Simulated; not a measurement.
# Sb2Ca4, a composed functional: a self-consistent calculation at fixed positions

Program: an electronic-structure code (development build), plane waves with its own PAW datasets. The cell is a slab in vacuum. It was generated, and needn't be a real material.

## Input

Lengths are in Å, energies in eV and positions fractional. Keys for the starting density, mixing and convergence are left out.

```yaml
crystal:
  lattice:
    - [9.003662, 0.0, 0.0]
    - [-1.269789, 4.600545, 0.0]
    - [0.0, 0.0, 12.061828]
  atoms:
    - { symbol: Sb, position: [0.369811, 0.13309, 0.223482] }
    - { symbol: Ca, position: [0.321446, 0.692863, 0.041794] }
    - { symbol: Ca, position: [0.714007, 0.326553, 0.151787] }
    - { symbol: Ca, position: [0.007004, 0.036051, 0.10846] }
    - { symbol: Ca, position: [0.123424, 0.582887, 0.272498] }
    - { symbol: Sb, position: [0.845008, 0.855252, 0.341058] }
kpoints:
  mp_grid: { grid: [2, 4, 1], shift: [0.5, 0.5, 0.0] }
magnetization:
  spin_polarized: false
scf:
  occupations: { method: fermi_dirac }
  lower_state_search: "off"
hamiltonian:
  pseudopotentials: { kind: paw }
  xc: { exchange: { rpbe: 0.52, b88: 0.48 }, correlation: lyp }
basis:
  ecutwfc: 420
```

## Result

- Free energy: -20281.1038 eV per cell, -3380.1840 eV per atom (its zero depends on the PAW datasets)
- Energy extrapolated to zero smearing: -20281.0341 eV per cell
- Valence electrons: 70
- k-points at the start of the run: 4
- Spin: not polarised

Electrons near each atom are the smooth valence density's integral over a sphere (radii in Å: Sb 1.40, Ca 1.40). The spheres may overlap, only waves up to 11 Å⁻¹ are summed, and the values aren't ionic charges.

| Atom | Electrons |
|---|---|
| Sb 1 | 13.19 |
| Ca 2 | 8.40 |
| Ca 3 | 8.36 |
| Ca 4 | 8.45 |
| Ca 5 | 8.45 |
| Sb 6 | 13.04 |

Long-wave Fourier components of the smooth valence density, as its integral over the cell times exp(-iG·r), in electrons:

| h k l | d, Å | Re | Im |
|---|---|---|---|
| 0 0 1 | 12.062 | 15.0 | -52.1 |
| 1 0 0 | 8.679 | 7.97 | -4.55 |
| 1 0 1 | 7.045 | -6.16 | -16.2 |
| 1 0 -1 | 7.045 | -2.57 | -3.68 |
| 0 0 2 | 6.031 | -19.7 | -10.4 |
| 1 0 2 | 4.953 | -8.59 | 7.09 |
| 1 0 -2 | 4.953 | 6.68 | -5.34 |
| 1 -1 0 | 4.603 | 2.13 | -7.44 |
| 0 1 0 | 4.601 | 9.92 | 2.89 |
| 2 0 0 | 4.340 | -8.29 | 16.8 |
| 1 -1 1 | 4.301 | -18.1 | -1.75 |
| 1 -1 -1 | 4.301 | 2.80 | 3.14 |
| 0 1 1 | 4.298 | -2.36 | -13.6 |
| 0 1 -1 | 4.298 | 0.85 | 3.22 |

This state isn't known to be the ground state.
